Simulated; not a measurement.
# O4Au2Ni2, r2SCAN: a self-consistent calculation at fixed positions

Program: an electronic-structure code (development build), plane waves with its own PAW datasets. The cell is a known structure type with other elements put in, at an estimated volume. It was generated, and needn't be a real material.

## Input

Lengths are in Å, energies in eV and positions fractional. Keys for the starting density, mixing and convergence are left out.

```yaml
crystal:
  lattice:
    - [2.81949879, 0.0, 0.0]
    - [-1.4097494, 2.44175952, 0.0]
    - [0.0, 0.0, 12.07396881]
  atoms:
    - { symbol: O, position: [0.3333, 0.6667, 0.075] }
    - { symbol: O, position: [0.6666, 0.3333, 0.575] }
    - { symbol: O, position: [0.3333, 0.6667, 0.425] }
    - { symbol: O, position: [0.6667, 0.3334, 0.925] }
    - { symbol: Au, position: [0.3333, 0.6667, 0.25] }
    - { symbol: Au, position: [0.6666, 0.3333, 0.75] }
    - { symbol: Ni, position: [0.0, 0.0, 0.0] }
    - { symbol: Ni, position: [0.0, 0.0, 0.5] }
kpoints:
  mp_grid: { grid: [7, 7, 2], shift: [0.0, 0.0, 0.5] }
magnetization:
  spin_polarized: false
scf:
  occupations: { method: fermi_dirac, width: 0.0123 }
  lower_state_search: "off"
hamiltonian:
  pseudopotentials: { kind: paw }
  xc: r2scan
basis:
  ecutwfc: 500
```

## Result

- Free energy: -40286.3547 eV per cell, -5035.7943 eV per atom (its zero depends on the PAW datasets)
- Energy extrapolated to zero smearing: -40286.3530 eV per cell
- Valence electrons: 98
- k-points at the start of the run: 49
- Spin: not polarised

Electrons near each atom are the smooth valence density's integral over a sphere (radii in Å: O 0.95, Au 1.40, Ni 1.38). The spheres may overlap, only waves up to 11 Å⁻¹ are summed, and the values aren't ionic charges.

| Atom | Electrons |
|---|---|
| O 1 | 5.78 |
| O 2 | 5.78 |
| O 3 | 5.78 |
| O 4 | 5.78 |
| Au 5 | 17.98 |
| Au 6 | 17.98 |
| Ni 7 | 19.31 |
| Ni 8 | 19.31 |

Long-wave Fourier components of the smooth valence density, as its integral over the cell times exp(-iG·r), in electrons:

| h k l | d, Å | Re | Im |
|---|---|---|---|
| 0 0 2 | 6.037 | 12.8 | 0.00 |
| 0 0 4 | 3.018 | 45.3 | 0.00 |
| 0 1 0 | 2.442 | 7.25 | 0.00 |
| 1 -1 0 | 2.442 | 7.24 | -0.01 |
| 1 0 0 | 2.442 | 7.24 | 0.00 |
| 0 1 1 | 2.393 | 21.7 | 0.00 |
| 0 1 -1 | 2.393 | -21.7 | 0.00 |
| 1 -1 1 | 2.393 | 21.7 | 0.01 |
| 1 -1 -1 | 2.393 | -21.7 | -0.01 |
| 1 0 1 | 2.393 | -21.7 | 0.00 |
| 1 0 -1 | 2.393 | 21.7 | 0.01 |
| 0 1 2 | 2.264 | 27.4 | 0.00 |
| 0 1 -2 | 2.264 | 27.4 | 0.00 |
| 1 -1 2 | 2.264 | 27.4 | 0.00 |

This state isn't known to be the ground state.
